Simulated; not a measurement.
# Hg2Sn2Mn4S8, a composed functional: a self-consistent calculation at fixed positions

Program: an electronic-structure code (development build), plane waves with its own PAW datasets. The cell is a slab in vacuum. It was generated, and needn't be a real material.

## Input

Lengths are in Å, energies in eV and positions fractional. Keys for the starting density, mixing and convergence are left out.

```yaml
crystal:
  lattice:
    - [5.541345, 0.0, 0.0]
    - [-0.055896, -5.455456, 0.0]
    - [0.0, 0.0, 26.22929833]
  atoms:
    - { symbol: Hg, position: [0.551114, 0.558543, 0.46821243] }
    - { symbol: Hg, position: [0.054813, 0.064563, 0.67593491] }
    - { symbol: Sn, position: [0.066086, 0.075692, 0.47351267] }
    - { symbol: Sn, position: [0.562052, 0.558372, 0.67395913] }
    - { symbol: Mn, position: [0.076963, 0.571138, 0.36758675] }
    - { symbol: Mn, position: [0.573595, 0.064066, 0.57304638] }
    - { symbol: Mn, position: [0.575616, 0.06581, 0.36368031] }
    - { symbol: Mn, position: [0.060216, 0.570252, 0.5721669] }
    - { symbol: S, position: [0.815933, 0.824557, 0.3259975] }
    - { symbol: S, position: [0.291663, 0.284912, 0.52361474] }
    - { symbol: S, position: [0.331224, 0.815786, 0.41303735] }
    - { symbol: S, position: [0.808927, 0.342582, 0.61885604] }
    - { symbol: S, position: [0.319712, 0.339607, 0.32406509] }
    - { symbol: S, position: [0.835113, 0.830203, 0.52545261] }
    - { symbol: S, position: [0.829867, 0.319212, 0.41605391] }
    - { symbol: S, position: [0.313119, 0.810344, 0.62230367] }
kpoints:
  mp_grid: { grid: [3, 4, 1], shift: [0.0, 0.0, 0.0] }
magnetization:
  spin_polarized: false
scf:
  occupations: { method: fermi_dirac }
  lower_state_search: "off"
hamiltonian:
  pseudopotentials: { kind: paw }
  xc: { exchange: r2scan, correlation: pbe }
efield:
  axis: 3
  dipole_correction: true
basis:
  ecutwfc: 500
```

## Result

- Free energy: -62585.4737 eV per cell, -3911.5921 eV per atom (its zero depends on the PAW datasets)
- Energy extrapolated to zero smearing: -62585.2776 eV per cell
- Valence electrons: 176
- k-points at the start of the run: 7
- Spin: not polarised

Electrons near each atom are the smooth valence density's integral over a sphere (radii in Å: Hg 1.40, Sn 1.40, Mn 1.40, S 1.32). The spheres may overlap, only waves up to 11 Å⁻¹ are summed, and the values aren't ionic charges.

| Atom | Electrons |
|---|---|
| Hg 1 | 18.72 |
| Hg 2 | 18.60 |
| Sn 3 | 12.63 |
| Sn 4 | 12.27 |
| Mn 5 | 14.70 |
| Mn 6 | 14.48 |
| Mn 7 | 14.64 |
| Mn 8 | 14.64 |
| S 9 | 5.37 |
| S 10 | 5.72 |
| S 11 | 5.55 |
| S 12 | 5.65 |
| S 13 | 5.32 |
| S 14 | 5.63 |
| S 15 | 5.53 |
| S 16 | 5.58 |

Long-wave Fourier components of the smooth valence density, as its integral over the cell times exp(-iG·r), in electrons:

| h k l | d, Å | Re | Im |
|---|---|---|---|
| 0 0 1 | 26.229 | -131 | 7.98 |
| 0 0 2 | 13.115 | 35.9 | -4.32 |
| 0 0 3 | 8.743 | 30.6 | -6.07 |
| 0 0 4 | 6.557 | -31.0 | 7.78 |
| 1 0 0 | 5.541 | 1.11 | -0.09 |
| 0 1 0 | 5.455 | -0.43 | -0.60 |
| 1 0 1 | 5.421 | 2.66 | 6.45 |
| 1 0 -1 | 5.421 | 0.38 | -7.66 |
| 0 1 1 | 5.341 | 5.72 | 5.38 |
| 0 1 -1 | 5.341 | 0.37 | -6.33 |
| 0 0 5 | 5.246 | -4.90 | 3.98 |
| 1 0 2 | 5.104 | -6.93 | -5.95 |
| 1 0 -2 | 5.104 | -5.47 | 9.42 |
| 0 1 2 | 5.037 | -10.3 | -4.50 |

This state isn't known to be the ground state.
